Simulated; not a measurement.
# Nb6Tl2, PBE: a self-consistent calculation at fixed positions

Program: an electronic-structure code (development build), plane waves with its own PAW datasets. The cell is a slab in vacuum. It was generated, and needn't be a real material.

## Input

Lengths are in Å, energies in eV and positions fractional. Keys for the starting density, mixing and convergence are left out.

```yaml
crystal:
  lattice:
    - [7.572202, 0.0, 0.0]
    - [-0.070518, 5.319253, 0.0]
    - [0.0, 0.0, 13.74574]
  atoms:
    - { symbol: Nb, position: [0.600058, 0.992386, 0.021356] }
    - { symbol: Nb, position: [0.460134, 0.737096, 0.244432] }
    - { symbol: Nb, position: [0.809819, 0.971411, 0.165614] }
    - { symbol: Nb, position: [0.417216, 0.247159, 0.232778] }
    - { symbol: Nb, position: [0.331835, 0.503673, 0.025036] }
    - { symbol: Nb, position: [0.057782, 0.507887, 0.160722] }
    - { symbol: Tl, position: [0.198505, 0.009663, 0.120457] }
    - { symbol: Tl, position: [0.740667, 0.550993, 0.082479] }
kpoints:
  mp_grid: { grid: [3, 4, 1], shift: [0.5, 0.5, 0.0] }
magnetization:
  spin_polarized: false
scf:
  occupations: { method: fermi_dirac, width: 0.0575 }
  lower_state_search: "off"
hamiltonian:
  pseudopotentials: { kind: paw }
  xc: pbe
basis:
  ecutwfc: 420
```

## Result

- Free energy: -50186.4653 eV per cell, -6273.3082 eV per atom (its zero depends on the PAW datasets)
- Energy extrapolated to zero smearing: -50186.3788 eV per cell
- Valence electrons: 104
- k-points at the start of the run: 6
- Spin: not polarised

Electrons near each atom are the smooth valence density's integral over a sphere (radii in Å: Nb 1.40, Tl 1.40). The spheres may overlap, only waves up to 11 Å⁻¹ are summed, and the values aren't ionic charges.

| Atom | Electrons |
|---|---|
| Nb 1 | 11.23 |
| Nb 2 | 11.22 |
| Nb 3 | 11.35 |
| Nb 4 | 11.30 |
| Nb 5 | 11.06 |
| Nb 6 | 11.21 |
| Tl 7 | 11.55 |
| Tl 8 | 11.60 |

Long-wave Fourier components of the smooth valence density, as its integral over the cell times exp(-iG·r), in electrons:

| h k l | d, Å | Re | Im |
|---|---|---|---|
| 0 0 1 | 13.746 | 59.6 | -65.0 |
| 1 0 0 | 7.572 | -18.1 | -4.58 |
| 0 0 2 | 6.873 | -4.56 | -51.2 |
| 1 0 1 | 6.632 | -11.3 | 9.42 |
| 1 0 -1 | 6.632 | -1.09 | -6.69 |
| 0 1 0 | 5.319 | -0.30 | 5.73 |
| 1 0 2 | 5.089 | 1.43 | -1.46 |
| 1 0 -2 | 5.089 | -1.75 | 14.3 |
| 0 1 1 | 4.961 | 1.93 | 2.21 |
| 0 1 -1 | 4.961 | -4.54 | 4.89 |
| 0 0 3 | 4.582 | -12.1 | -8.49 |
| 1 -1 0 | 4.380 | 3.15 | 8.07 |
| 1 1 0 | 4.326 | -11.4 | 6.74 |
| 0 1 2 | 4.207 | -0.92 | 0.02 |

This state isn't known to be the ground state.
